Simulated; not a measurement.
# TiRb2Cl6, PBE: a self-consistent calculation at fixed positions

Program: an electronic-structure code (development build), plane waves with its own PAW datasets. The cell is strained, with displaced atoms. It was generated, and needn't be a real material.

## Input

Lengths are in Å, energies in eV and positions fractional. Keys for the starting density, mixing and convergence are left out.

```yaml
crystal:
  lattice:
    - [0.0113, 5.24025, 5.13918]
    - [5.105828, -0.007525, 5.158005]
    - [4.937105, 5.090352, 0.161198]
  atoms:
    - { symbol: Ti, position: [0.001478, 0.989836, 0.019059] }
    - { symbol: Rb, position: [0.254703, 0.242514, 0.257017] }
    - { symbol: Rb, position: [0.739954, 0.730099, 0.77295] }
    - { symbol: Cl, position: [0.742206, 0.243762, 0.258814] }
    - { symbol: Cl, position: [0.212245, 0.770388, 0.239818] }
    - { symbol: Cl, position: [0.22215, 0.771929, 0.756271] }
    - { symbol: Cl, position: [0.765516, 0.246621, 0.765061] }
    - { symbol: Cl, position: [0.218439, 0.239331, 0.760614] }
    - { symbol: Cl, position: [0.75645, 0.778192, 0.221072] }
kpoints:
  mp_grid: { grid: [3, 3, 3], shift: [0.5, 0.0, 0.0] }
magnetization:
  spin_polarized: true
  magnetic_field: 3.26
scf:
  occupations: { method: fermi_dirac }
hamiltonian:
  pseudopotentials: { kind: paw }
  xc: pbe
basis:
  ecutwfc: 420
```

## Result

- Free energy: -15527.5340 eV per cell, -1725.2816 eV per atom (its zero depends on the PAW datasets)
- Energy extrapolated to zero smearing: -15527.5338 eV per cell
- Valence electrons: 72
- k-points at the start of the run: 14
- Spin: collinear, with every site's spin moment under 0.01 μB

Electrons near each atom are the smooth valence density's integral over a sphere (radii in Å: Ti 1.40, Rb 1.40, Cl 1.28). The spheres may overlap, only waves up to 11 Å⁻¹ are summed, and the values aren't ionic charges.

| Atom | Electrons |
|---|---|
| Ti 1 | 10.95 |
| Rb 2 | 7.43 |
| Rb 3 | 7.43 |
| Cl 4 | 6.19 |
| Cl 5 | 6.25 |
| Cl 6 | 6.20 |
| Cl 7 | 6.20 |
| Cl 8 | 6.21 |
| Cl 9 | 6.22 |

Long-wave Fourier components of the smooth valence density, as its integral over the cell times exp(-iG·r), in electrons:

| h k l | d, Å | Re | Im |
|---|---|---|---|
| 0 1 0 | 5.945 | 12.9 | 0.27 |
| 1 1 1 | 5.932 | 14.2 | -0.43 |
| 1 0 0 | 5.910 | 13.5 | 0.35 |
| 0 0 1 | 5.684 | 12.8 | -1.05 |
| 1 0 1 | 5.166 | 7.89 | 1.43 |
| 1 1 0 | 5.064 | 8.06 | -0.20 |
| 0 1 1 | 5.012 | 7.63 | -0.09 |
| 2 1 1 | 3.669 | 10.4 | -1.20 |
| 1 -1 0 | 3.655 | 9.94 | -2.63 |
| 1 2 1 | 3.629 | 9.69 | 0.57 |
| 0 1 -1 | 3.566 | 9.46 | 4.54 |
| 1 1 2 | 3.541 | 9.37 | -0.76 |
| 1 0 -1 | 3.499 | 9.46 | 1.16 |
| 2 0 1 | 3.143 | 6.45 | -1.12 |

This state isn't known to be the ground state.
